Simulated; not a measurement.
# BaGd2CoO5, LDA: a self-consistent calculation at fixed positions

Program: an electronic-structure code (development build), plane waves with its own PAW datasets. The cell matches entry 2002134 of the Crystallography Open Database, at 0.973 times its volume per atom.

## Input

Lengths are in Å, energies in eV and positions fractional. Keys for the starting density, mixing and convergence are left out.

```yaml
crystal:
  lattice:
    - [-1.86795637, 2.90350778, 5.75746765]
    - [1.86795637, -2.90350778, 5.75746765]
    - [1.86795637, 2.90350778, -5.75746765]
  symmetry: { detect: false, time_reversal: true }
  atoms:
    - { symbol: Ba, position: [0.0, 0.0, 0.0] }
    - { symbol: Gd, position: [0.7033, 0.2033, 0.5], spin: 7.0 }
    - { symbol: Gd, position: [0.2967, 0.7967, 0.5], spin: 7.0 }
    - { symbol: Co, position: [0.5, 0.5, 0.0], spin: 3.0 }
    - { symbol: O, position: [0.5, 0.0, 0.5] }
    - { symbol: O, position: [0.109, 0.351, 0.758] }
    - { symbol: O, position: [0.593, 0.351, 0.242] }
    - { symbol: O, position: [0.891, 0.649, 0.242] }
    - { symbol: O, position: [0.407, 0.649, 0.758] }
kpoints:
  mp_grid: { grid: [4, 5, 6], shift: [0.5, 0.0, 0.0] }
magnetization:
  spin_polarized: true
scf:
  occupations: { method: fermi_dirac }
  lower_state_search: standard
hamiltonian:
  pseudopotentials: { kind: paw }
  xc: lda
basis:
  ecutwfc: 420
```

## Result

- Free energy: -31884.7052 eV per cell, -3542.7450 eV per atom (its zero depends on the PAW datasets)
- Energy extrapolated to zero smearing: -31884.6715 eV per cell
- Valence electrons: 93
- k-points at the start of the run: 60
- Spin: collinear
- Total spin moment of the cell: about 2.3 μB

Electrons near each atom are the smooth valence density's integral over a sphere (radii in Å: Ba 1.40, Gd 1.40, Co 1.39, O 0.95). The spheres may overlap, only waves up to 11 Å⁻¹ are summed, and the values aren't ionic charges. The spin moments are the program's own, from other spheres that don't overlap.

| Atom | Electrons | Spin moment, μB |
|---|---|---|
| Ba 1 | 7.33 | -0.01 |
| Gd 2 | 15.92 | 6.75 |
| Gd 3 | 15.92 | -6.74 |
| Co 4 | 17.10 | 1.84 |
| O 5 | 5.75 | 0.11 |
| O 6 | 5.63 | 0.05 |
| O 7 | 5.63 | 0.05 |
| O 8 | 5.63 | 0.05 |
| O 9 | 5.63 | 0.06 |

Long-wave Fourier components of the smooth valence density, as its integral over the cell times exp(-iG·r), in electrons:

| h k l | d, Å | Re | Im |
|---|---|---|---|
| 1 1 -1 | 5.758 | -3.55 | 0.00 |
| 0 1 -1 | 5.185 | -23.0 | 0.00 |
| 1 0 0 | 5.185 | -23.0 | 0.00 |
| 0 1 0 | 3.554 | -8.99 | 0.00 |
| 1 0 -1 | 3.554 | -8.99 | 0.00 |
| 1 2 -2 | 3.202 | 4.23 | 0.00 |
| 2 1 -1 | 3.202 | 4.23 | 0.00 |
| 1 -1 0 | 3.142 | -9.05 | 0.00 |
| 0 0 1 | 3.142 | -9.05 | 0.00 |
| 1 -1 1 | 2.904 | 22.5 | 0.00 |
| 2 2 -2 | 2.879 | 13.1 | 0.00 |
| 0 2 -1 | 2.758 | 26.6 | 0.00 |
| 1 1 0 | 2.758 | 26.6 | 0.00 |
| 1 1 -2 | 2.758 | 26.6 | 0.00 |

This state isn't known to be the ground state.
